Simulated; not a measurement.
# Cl2, PBE: a self-consistent calculation at fixed positions

Program: an electronic-structure code (development build), plane waves with its own PAW datasets. The system is an isolated atom, molecule or cluster in a periodic box.

## Input

Lengths are in Å, energies in eV and positions fractional. Keys for the starting density, mixing and convergence are left out.

```yaml
crystal:
  lattice:
    - [6.78122, 0.0, 0.0]
    - [0.0, 8.339004, 0.0]
    - [0.0, 0.0, 10.387537]
  atoms:
    - { symbol: Cl, position: [0.01421, 0.894923, 0.982156] }
    - { symbol: Cl, position: [0.919481, 0.682665, 0.151143] }
kpoints:
  mp_grid: { grid: [1, 1, 1], shift: [0.0, 0.0, 0.0] }
magnetization:
  spin_polarized: false
scf:
  occupations: { method: fermi_dirac }
  lower_state_search: "off"
hamiltonian:
  pseudopotentials: { kind: paw }
  xc: pbe
basis:
  ecutwfc: 420
```

## Result

- Free energy: -2157.5364 eV per cell, -1078.7682 eV per atom (its zero depends on the PAW datasets)
- Energy extrapolated to zero smearing: -2157.5032 eV per cell
- Valence electrons: 14
- k-points at the start of the run: 1
- Spin: not polarised

Electrons near each atom are the smooth valence density's integral over a sphere (radii in Å: Cl 1.28). The spheres may overlap, only waves up to 11 Å⁻¹ are summed, and the values aren't ionic charges.

| Atom | Electrons |
|---|---|
| Cl 1 | 5.85 |
| Cl 2 | 5.85 |

Long-wave Fourier components of the smooth valence density, as its integral over the cell times exp(-iG·r), in electrons:

| h k l | d, Å | Re | Im |
|---|---|---|---|
| 0 0 1 | 10.387 | 10.4 | -4.62 |
| 0 1 0 | 8.339 | 2.42 | 9.73 |
| 1 0 0 | 6.781 | 11.3 | 2.38 |
| 0 1 1 | 6.503 | 7.22 | 9.26 |
| 0 1 -1 | 6.503 | -0.78 | 4.41 |
| 1 0 1 | 5.678 | 10.7 | -2.29 |
| 1 0 -1 | 5.678 | 6.26 | 4.54 |
| 1 1 0 | 5.261 | 0.22 | 6.33 |
| 1 -1 0 | 5.261 | 4.44 | -9.14 |
| 0 0 2 | 5.194 | 3.62 | -4.02 |
| 1 1 1 | 4.694 | 4.08 | 8.35 |
| 1 1 -1 | 4.694 | -0.33 | 0.81 |
| 1 -1 1 | 4.694 | 0.21 | -6.45 |
| 1 -1 -1 | 4.694 | 7.70 | -6.48 |

This state isn't known to be the ground state.
